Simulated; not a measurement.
# S6P2Tl2, PBE: a self-consistent calculation at fixed positions

Program: an electronic-structure code (development build), plane waves with its own PAW datasets. The cell is strained, with displaced atoms. It was generated, and needn't be a real material.

## Input

Lengths are in Å, energies in eV and positions fractional. Keys for the starting density, mixing and convergence are left out.

```yaml
crystal:
  lattice:
    - [0.007589, 7.002513, -0.015184]
    - [4.031931, -3.506825, 4.602463]
    - [4.024555, 3.515559, -4.589301]
  atoms:
    - { symbol: S, position: [0.496444, 0.296333, 0.306784] }
    - { symbol: S, position: [0.505034, 0.6964, 0.690922] }
    - { symbol: P, position: [0.3427, 0.338911, 0.669198] }
    - { symbol: P, position: [0.676476, 0.651295, 0.327739] }
    - { symbol: Tl, position: [0.980741, 0.711687, 0.751782] }
    - { symbol: Tl, position: [0.992462, 0.25055, 0.261155] }
    - { symbol: S, position: [0.470173, 0.233764, 0.778597] }
    - { symbol: S, position: [0.964018, 0.229626, 0.765194] }
    - { symbol: S, position: [0.528975, 0.770728, 0.230018] }
    - { symbol: S, position: [0.026828, 0.776362, 0.217511] }
kpoints:
  mp_grid: { grid: [3, 3, 3], shift: [0.0, 0.5, 0.5] }
magnetization:
  spin_polarized: false
scf:
  occupations: { method: fermi_dirac }
  lower_state_search: "off"
hamiltonian:
  pseudopotentials: { kind: paw }
  xc: pbe
basis:
  ecutwfc: 420
```

## Result

- Free energy: -29814.9404 eV per cell, -2981.4940 eV per atom (its zero depends on the PAW datasets)
- Energy extrapolated to zero smearing: -29814.9403 eV per cell
- Valence electrons: 72
- k-points at the start of the run: 14
- Spin: not polarised

Electrons near each atom are the smooth valence density's integral over a sphere (radii in Å: S 1.32, P 1.39, Tl 1.40). The spheres may overlap, only waves up to 11 Å⁻¹ are summed, and the values aren't ionic charges.

| Atom | Electrons |
|---|---|
| S 1 | 5.41 |
| S 2 | 5.40 |
| P 3 | 5.35 |
| P 4 | 5.43 |
| Tl 5 | 11.11 |
| Tl 6 | 11.11 |
| S 7 | 5.49 |
| S 8 | 5.25 |
| S 9 | 5.34 |
| S 10 | 5.45 |

Long-wave Fourier components of the smooth valence density, as the integral over the cell of the density times exp(-iG·r), in electrons:

| h k l | d, Å | Re | Im |
|---|---|---|---|
| 0 1 0 | 6.064 | -7.22 | -0.52 |
| 0 0 1 | 6.044 | -4.73 | 0.00 |
| 1 -1 1 | 5.579 | 7.82 | -2.10 |
| 1 0 0 | 5.555 | 8.01 | 2.28 |
| 1 0 1 | 5.291 | 8.46 | -0.36 |
| 1 -1 0 | 5.279 | 8.37 | -0.54 |
| 0 1 -1 | 4.588 | 8.04 | 3.57 |
| 0 1 1 | 4.028 | -2.81 | -1.36 |
| 2 -1 1 | 3.501 | 13.1 | -1.52 |
| 1 -2 1 | 3.473 | -2.99 | 0.47 |
| 1 -1 2 | 3.468 | 0.61 | -0.20 |
| 1 1 0 | 3.464 | -2.30 | -0.31 |
| 1 0 -1 | 3.454 | 0.33 | 0.08 |
| 1 1 1 | 3.267 | -12.1 | -1.61 |

This state isn't known to be the ground state.
